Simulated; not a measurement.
# BaPtGe3, PBE with spin-orbit coupling: a self-consistent calculation at fixed positions

Program: an electronic-structure code (development build), plane waves with its own PAW datasets. The cell is strained, with displaced atoms. It was generated, and needn't be a real material.

## Input

Lengths are in Å, energies in eV and positions fractional. Keys for the starting density, mixing and convergence are left out.

```yaml
crystal:
  lattice:
    - [-0.103937, 4.370441, 0.044664]
    - [4.580335, -0.103937, -0.001712]
    - [2.240118, 2.083172, -5.277672]
  atoms:
    - { symbol: Ba, position: [0.993627, 0.000713, 0.00036] }
    - { symbol: Pt, position: [0.652176, 0.644901, 0.632052] }
    - { symbol: Ge, position: [0.457083, 0.39897, 0.178859] }
    - { symbol: Ge, position: [0.748341, 0.252827, 0.500429] }
    - { symbol: Ge, position: [0.264822, 0.72577, 0.467106] }
kpoints:
  mp_grid: { grid: [5, 4, 4], shift: [0.5, 0.5, 0.5] }
magnetization:
  noncollinear: true
  spin_orbit: true
scf:
  occupations: { method: fermi_dirac }
hamiltonian:
  pseudopotentials: { kind: paw_fr }
  xc: pbe
basis:
  ecutwfc: 420
```

## Result

- Free energy: -31398.9222 eV per cell, -6279.7844 eV per atom (its zero depends on the PAW datasets)
- Energy extrapolated to zero smearing: -31398.8913 eV per cell
- Valence electrons: 70
- k-points at the start of the run: 40
- Spin: spinor wavefunctions, with every site's spin moment under 0.01 μB

Electrons near each atom are the smooth valence density's integral over a sphere (radii in Å: Ba 1.40, Pt 1.40, Ge 1.40). The spheres may overlap, only waves up to 11 Å⁻¹ are summed, and the values aren't ionic charges.

| Atom | Electrons |
|---|---|
| Ba 1 | 7.45 |
| Pt 2 | 17.40 |
| Ge 3 | 12.93 |
| Ge 4 | 13.30 |
| Ge 5 | 13.33 |

Long-wave Fourier components of the smooth valence density, as its integral over the cell times exp(-iG·r), in electrons:

| h k l | d, Å | Re | Im |
|---|---|---|---|
| 0 0 1 | 5.298 | -22.2 | -2.31 |
| 0 1 1 | 4.202 | -2.58 | -7.63 |
| 0 1 0 | 4.201 | -14.0 | 4.03 |
| 1 0 0 | 4.065 | -14.5 | 8.36 |
| 1 0 1 | 4.009 | -6.12 | -4.64 |
| 1 -1 0 | 3.235 | 5.06 | -1.80 |
| 1 1 1 | 3.088 | 3.86 | 0.33 |
| 0 1 2 | 2.796 | 6.63 | 13.3 |
| 0 1 -1 | 2.796 | 14.3 | -9.91 |
| 1 -1 -1 | 2.779 | 20.0 | -4.35 |
| 1 0 -1 | 2.773 | 14.0 | -10.7 |
| 1 -1 1 | 2.743 | 15.5 | -1.54 |
| 1 0 2 | 2.720 | 17.7 | 13.9 |
| 1 1 0 | 2.684 | 23.5 | -1.59 |

This state isn't known to be the ground state.
